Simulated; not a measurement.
# MnNi, PBEsol: a self-consistent calculation at fixed positions

Program: an electronic-structure code (development build), plane waves with its own PAW datasets. The cell is a known structure type with other elements put in, at an estimated volume, with no exact symmetry. It was generated, and needn't be a real material.

## Input

Lengths are in Å, energies in eV and positions fractional. Keys for the starting density, mixing and convergence are left out.

```yaml
crystal:
  lattice:
    - [3.0309441, -0.18575862, -0.06126078]
    - [-0.07615475, 2.86944078, -0.03875015]
    - [-0.09629097, 0.09817976, 2.91338324]
  atoms:
    - { symbol: Mn, position: [0.015621827, 0.010500472, 0.024628714], spin: 3.42, spin_axis: [0.0, 0.0, 1.0] }
    - { symbol: Ni, position: [0.509263132, 0.499524195, 0.496660988], spin: 1.52, spin_axis: [1.0, 0.0, 0.0] }
kpoints:
  mp_grid: { grid: [6, 6, 6], shift: [0.5, 0.5, 0.0] }
magnetization:
  noncollinear: true
  spin_orbit: false
scf:
  occupations: { method: fermi_dirac }
hamiltonian:
  pseudopotentials: { kind: paw }
  xc: pbesol
basis:
  ecutwfc: 420
```

## Result

The moments were held by a constraint that the input above leaves out: spin_locking {"lock_directions": true}.

- Free energy: -9673.2655 eV per cell, -4836.6327 eV per atom (its zero depends on the PAW datasets)
- Energy extrapolated to zero smearing: -9673.2250 eV per cell
- Valence electrons: 33
- k-points at the start of the run: 108
- Spin: spinor wavefunctions
- Total spin moment of the cell: about (0.0, 0.0, 3.6) μB

Electrons near each atom are the smooth valence density's integral over a sphere (radii in Å: Mn 1.40, Ni 1.38). The spheres may overlap, only waves up to 11 Å⁻¹ are summed, and the values aren't ionic charges. The spin moments are the program's own, under a smooth weight round each atom that overlaps its neighbours', so an atom can show some of a neighbour's spin and they needn't add up to the total.

| Atom | Electrons | Spin moment (x, y, z), μB |
|---|---|---|
| Mn 1 | 14.50 | 0.00, 0.00, 3.27 |
| Ni 2 | 17.79 | 0.00, 0.00, 0.11 |

Long-wave Fourier components of the smooth valence density, as the integral over the cell of the density times exp(-iG·r), in electrons:

| h k l | d, Å | Re | Im |
|---|---|---|---|
| 1 0 0 | 3.021 | -3.28 | -0.23 |
| 0 0 1 | 2.912 | -3.37 | -1.86 |
| 0 1 0 | 2.859 | -3.27 | -0.71 |
| 1 -1 0 | 2.172 | 19.2 | -0.94 |
| 1 0 -1 | 2.155 | 19.0 | -0.42 |
| 0 1 1 | 2.057 | 18.2 | -1.42 |
| 1 0 1 | 2.043 | 18.0 | -2.30 |
| 0 1 -1 | 2.024 | 18.1 | 0.48 |
| 1 1 0 | 1.993 | 17.7 | -1.79 |
| 1 -1 -1 | 1.785 | -2.81 | 1.58 |
| 1 -1 1 | 1.700 | -2.83 | -0.80 |
| 1 1 -1 | 1.663 | -2.67 | 0.60 |
| 1 1 1 | 1.626 | -2.96 | -1.54 |
| 2 0 0 | 1.511 | 13.0 | -1.94 |
